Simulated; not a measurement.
# O4Ca2Ti, PBEsol: a self-consistent calculation at fixed positions

Program: an electronic-structure code (development build), plane waves with its own PAW datasets. The cell is a known structure type with other elements put in, at an estimated volume. It was generated, and needn't be a real material.

## Input

Lengths are in Å, energies in eV and positions fractional. Keys for the starting density, mixing and convergence are left out.

```yaml
crystal:
  lattice:
    - [0.0, 3.80506861, 0.0]
    - [3.80506861, 0.0, 0.0]
    - [1.90253431, 1.90253431, -5.90506696]
  atoms:
    - { symbol: O, position: [0.153, 0.153, 0.694] }
    - { symbol: O, position: [0.847, 0.847, 0.306] }
    - { symbol: Ca, position: [0.353, 0.353, 0.294] }
    - { symbol: Ca, position: [0.647, 0.647, 0.706] }
    - { symbol: O, position: [0.0, 0.5, 0.0] }
    - { symbol: O, position: [0.5, 0.0, 0.0] }
    - { symbol: Ti, position: [0.0, 0.0, 0.0] }
kpoints:
  mp_grid: { grid: [5, 5, 3], shift: [0.5, 0.5, 0.0] }
magnetization:
  spin_polarized: false
scf:
  occupations: { method: cold, width: 0.0139 }
  lower_state_search: "off"
hamiltonian:
  pseudopotentials: { kind: paw }
  xc: pbesol
basis:
  ecutwfc: 420
```

## Result

- Free energy: -8315.9278 eV per cell, -1187.9897 eV per atom (its zero depends on the PAW datasets)
- Energy extrapolated to zero smearing: -8315.9278 eV per cell
- Valence electrons: 56
- k-points at the start of the run: 24
- Spin: not polarised

Electrons near each atom are the smooth valence density's integral over a sphere (radii in Å: O 0.95, Ca 1.40, Ti 1.40). The spheres may overlap, only waves up to 11 Å⁻¹ are summed, and the values aren't ionic charges.

| Atom | Electrons |
|---|---|
| O 1 | 5.71 |
| O 2 | 5.71 |
| Ca 3 | 8.48 |
| Ca 4 | 8.48 |
| O 5 | 5.79 |
| O 6 | 5.79 |
| Ti 7 | 13.08 |

Long-wave Fourier components of the smooth valence density, as its integral over the cell times exp(-iG·r), in electrons:

| h k l | d, Å | Re | Im |
|---|---|---|---|
| 0 0 1 | 5.905 | 13.1 | 0.00 |
| 0 1 0 | 3.622 | 6.14 | 0.00 |
| 0 1 1 | 3.622 | 6.14 | 0.00 |
| 1 0 0 | 3.622 | 6.14 | 0.00 |
| 1 0 1 | 3.622 | 6.14 | 0.00 |
| 0 0 2 | 2.953 | -0.27 | 0.00 |
| 0 1 2 | 2.736 | 8.10 | 0.00 |
| 0 1 -1 | 2.736 | 8.10 | 0.00 |
| 1 0 2 | 2.736 | 8.10 | 0.00 |
| 1 0 -1 | 2.736 | 8.10 | 0.00 |
| 1 -1 0 | 2.691 | 16.9 | 0.00 |
| 1 1 1 | 2.691 | 16.9 | 0.00 |
| 1 -1 1 | 2.448 | -6.96 | 0.00 |
| 1 -1 -1 | 2.448 | -6.96 | 0.00 |

This state isn't known to be the ground state.
